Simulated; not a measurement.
# AgPb3, a composed functional with spin-orbit coupling: a self-consistent calculation at fixed positions

Program: an electronic-structure code (development build), plane waves with its own PAW datasets. The cell is a known structure type with other elements put in, then strained and with its atoms displaced. It was generated, and needn't be a real material.

## Input

Lengths are in Å, energies in eV and positions fractional. Keys for the starting density, mixing and convergence are left out.

```yaml
crystal:
  lattice:
    - [4.634816, 0.016881, 0.009438]
    - [0.016881, 4.636894, -0.007507]
    - [0.009438, -0.007507, 4.660167]
  atoms:
    - { symbol: Ag, position: [0.049952, 0.007122, 0.027212] }
    - { symbol: Pb, position: [0.035291, 0.531509, 0.602381] }
    - { symbol: Pb, position: [0.599002, 0.101908, 0.532518] }
    - { symbol: Pb, position: [0.477264, 0.512292, 0.027632] }
kpoints:
  mp_grid: { grid: [2, 2, 2], shift: [0, 0, 0] }
magnetization:
  noncollinear: true
  spin_orbit: true
scf:
  occupations: { method: fermi_dirac }
hamiltonian:
  pseudopotentials: { kind: paw_fr }
  xc: { exchange: pbe, correlation: pbe, exx: { coeff: 0.246 } }
basis:
  ecutwfc: 420
```

## Result

The hybrid ran on the mesh above. Its free energy and density were then corrected to a 4×4×4 mesh, by adding the change that a PBE run showed between the two meshes.

- Free energy: -43345.3447 eV per cell, -10836.3362 eV per atom (its zero depends on the PAW datasets)
- Valence electrons: 61
- k-points at the start of the run: 8
- Spin: spinor wavefunctions, with every site's spin moment under 0.01 μB

Electrons near each atom are the smooth valence density's integral over a sphere (radii in Å: Ag 1.40, Pb 1.40). The spheres may overlap, only waves up to 11 Å⁻¹ are summed, and the values aren't ionic charges.

| Atom | Electrons |
|---|---|
| Ag 1 | 18.02 |
| Pb 2 | 12.15 |
| Pb 3 | 12.11 |
| Pb 4 | 12.13 |

Long-wave Fourier components of the smooth valence density, as its integral over the cell times exp(-iG·r), in electrons:

| h k l | d, Å | Re | Im |
|---|---|---|---|
| 0 0 1 | 4.660 | 7.28 | 3.91 |
| 0 1 0 | 4.637 | 3.51 | -4.08 |
| 1 0 0 | 4.635 | 6.39 | -2.58 |
| 1 0 1 | 3.293 | 3.99 | -5.79 |
| 0 1 -1 | 3.292 | 5.18 | 7.88 |
| 1 1 0 | 3.290 | 10.8 | 6.92 |
| 0 1 1 | 3.282 | 5.24 | -0.82 |
| 1 0 -1 | 3.280 | 5.54 | -11.1 |
| 1 -1 0 | 3.266 | 4.57 | -1.75 |
| 1 1 1 | 2.688 | 20.5 | -18.9 |
| 1 1 -1 | 2.687 | 27.5 | -4.91 |
| 1 -1 1 | 2.681 | 28.7 | -9.90 |
| 1 -1 -1 | 2.668 | 29.3 | 6.64 |
| 0 0 2 | 2.330 | 21.2 | -12.7 |

This state isn't known to be the ground state.
